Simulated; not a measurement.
# O3Sn2K2, HSE06: a self-consistent calculation at fixed positions

Program: an electronic-structure code (development build), plane waves with its own PAW datasets. The cell matches entry 1527186 of the Crystallography Open Database, at 1.014 times its volume per atom.

## Input

Lengths are in Å, energies in eV and positions fractional. Keys for the starting density, mixing and convergence are left out.

```yaml
crystal:
  lattice:
    - [3.014169, 1.740232, 4.797425]
    - [-3.014169, 1.740232, 4.797425]
    - [0.0, -3.480463, 4.797425]
  atoms:
    - { symbol: O, position: [0.0, 0.0, 0.5] }
    - { symbol: O, position: [0.5, 0.0, 0.0] }
    - { symbol: O, position: [0.0, 0.5, 0.0] }
    - { symbol: Sn, position: [0.24013, 0.24013, 0.24013] }
    - { symbol: Sn, position: [0.75987, 0.75987, 0.75987] }
    - { symbol: K, position: [0.0, 0.0, 0.0] }
    - { symbol: K, position: [0.5, 0.5, 0.5] }
kpoints:
  mp_grid: { grid: [2, 2, 2], shift: [0, 0, 0] }
magnetization:
  spin_polarized: false
scf:
  occupations: { method: fermi_dirac }
hamiltonian:
  pseudopotentials: { kind: paw }
  xc: hse06
basis:
  ecutwfc: 420
```

## Result

The hybrid ran on the mesh above. Its free energy and density were then corrected to a 4×4×4 mesh, by adding the change that a PBE run showed between the two meshes.

- Free energy: -16838.0664 eV per cell, -2405.4381 eV per atom (its zero depends on the PAW datasets)
- Valence electrons: 64
- k-points at the start of the run: 4
- Spin: not polarised

Electrons near each atom are the smooth valence density's integral over a sphere (radii in Å: O 0.95, Sn 1.40, K 1.40). The spheres may overlap, only waves up to 11 Å⁻¹ are summed, and the values aren't ionic charges.

| Atom | Electrons |
|---|---|
| O 1 | 5.73 |
| O 2 | 5.73 |
| O 3 | 5.73 |
| Sn 4 | 12.48 |
| Sn 5 | 12.48 |
| K 6 | 7.84 |
| K 7 | 7.84 |

Long-wave Fourier components of the smooth valence density, as its integral over the cell times exp(-iG·r), in electrons:

| h k l | d, Å | Re | Im |
|---|---|---|---|
| 0 0 1 | 4.908 | 6.84 | 0.00 |
| 0 1 0 | 4.908 | 6.84 | 0.00 |
| 1 0 0 | 4.908 | 6.84 | 0.00 |
| 1 1 1 | 4.797 | -20.4 | 0.00 |
| 0 1 1 | 4.226 | -12.8 | 0.00 |
| 1 0 1 | 4.226 | -12.8 | 0.00 |
| 1 1 0 | 4.226 | -12.8 | 0.00 |
| 0 1 -1 | 3.014 | 21.9 | 0.00 |
| 1 0 -1 | 3.014 | 21.9 | 0.00 |
| 1 -1 0 | 3.014 | 21.9 | 0.00 |
| 1 1 2 | 2.963 | 20.9 | 0.00 |
| 1 2 1 | 2.963 | 20.9 | 0.00 |
| 2 1 1 | 2.963 | 20.9 | 0.00 |
| 1 1 -1 | 2.568 | -11.4 | 0.00 |

This state isn't known to be the ground state.
